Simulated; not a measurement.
# Pb4Rb4Mn2, r2SCAN: a self-consistent calculation at fixed positions

Program: an electronic-structure code (development build), plane waves with its own PAW datasets. The cell is a known structure type with other elements put in, then strained and with its atoms displaced. It was generated, and needn't be a real material.

## Input

Lengths are in Å, energies in eV and positions fractional. Keys for the starting density, mixing and convergence are left out.

```yaml
crystal:
  lattice:
    - [0.001338, -0.007164, 6.783211]
    - [7.67319, -0.002937, 0.001513]
    - [3.833216, 7.075801, -3.398326]
  atoms:
    - { symbol: Pb, position: [0.886637, 0.259343, 0.832387] }
    - { symbol: Pb, position: [0.130018, 0.702094, 0.211323] }
    - { symbol: Pb, position: [0.613741, 0.088257, 0.210887] }
    - { symbol: Pb, position: [0.341079, 0.943033, 0.753477] }
    - { symbol: Rb, position: [0.120606, 0.161983, 0.293828] }
    - { symbol: Rb, position: [0.853301, 0.824977, 0.711195] }
    - { symbol: Rb, position: [0.361454, 0.493923, 0.676727] }
    - { symbol: Rb, position: [0.647103, 0.492993, 0.325024] }
    - { symbol: Mn, position: [0.233326, 0.013024, 0.006193] }
    - { symbol: Mn, position: [0.764012, 0.016026, 0.017072] }
kpoints:
  mp_grid: { grid: [3, 3, 3], shift: [0.0, 0.0, 0.0] }
magnetization:
  spin_polarized: false
scf:
  occupations: { method: fermi_dirac, width: 0.0338 }
  lower_state_search: "off"
hamiltonian:
  pseudopotentials: { kind: paw }
  xc: r2scan
basis:
  ecutwfc: 500
```

## Result

- Free energy: -68597.7580 eV per cell, -6859.7758 eV per atom (its zero depends on the PAW datasets)
- Energy extrapolated to zero smearing: -68597.7285 eV per cell
- Valence electrons: 122
- k-points at the start of the run: 14
- Spin: not polarised

Electrons near each atom are the smooth valence density's integral over a sphere (radii in Å: Pb 1.40, Rb 1.40, Mn 1.40). The spheres may overlap, only waves up to 11 Å⁻¹ are summed, and the values aren't ionic charges.

| Atom | Electrons |
|---|---|
| Pb 1 | 12.39 |
| Pb 2 | 12.16 |
| Pb 3 | 12.19 |
| Pb 4 | 12.05 |
| Rb 5 | 7.52 |
| Rb 6 | 7.48 |
| Rb 7 | 7.48 |
| Rb 8 | 7.47 |
| Mn 9 | 14.37 |
| Mn 10 | 14.53 |

Long-wave Fourier components of the smooth valence density, as its integral over the cell times exp(-iG·r), in electrons:

| h k l | d, Å | Re | Im |
|---|---|---|---|
| 0 0 1 | 7.074 | 29.6 | -2.87 |
| 0 1 0 | 6.747 | 37.7 | -5.54 |
| 0 1 1 | 6.743 | 32.6 | -5.09 |
| 1 0 -1 | 6.122 | 5.22 | 2.27 |
| 1 0 0 | 6.111 | 4.94 | -2.06 |
| 1 1 0 | 5.083 | 13.3 | 0.00 |
| 1 -1 -1 | 5.081 | -4.97 | -2.08 |
| 1 1 -1 | 4.132 | -12.7 | 0.68 |
| 1 -1 -2 | 4.129 | 15.5 | 2.37 |
| 1 -1 0 | 4.125 | -13.1 | -1.33 |
| 1 1 1 | 4.124 | 20.0 | -0.14 |
| 0 1 -1 | 4.019 | 29.3 | -6.81 |
| 0 1 2 | 4.016 | 26.7 | -10.2 |
| 1 0 -2 | 3.876 | 8.56 | -2.13 |

This state isn't known to be the ground state.
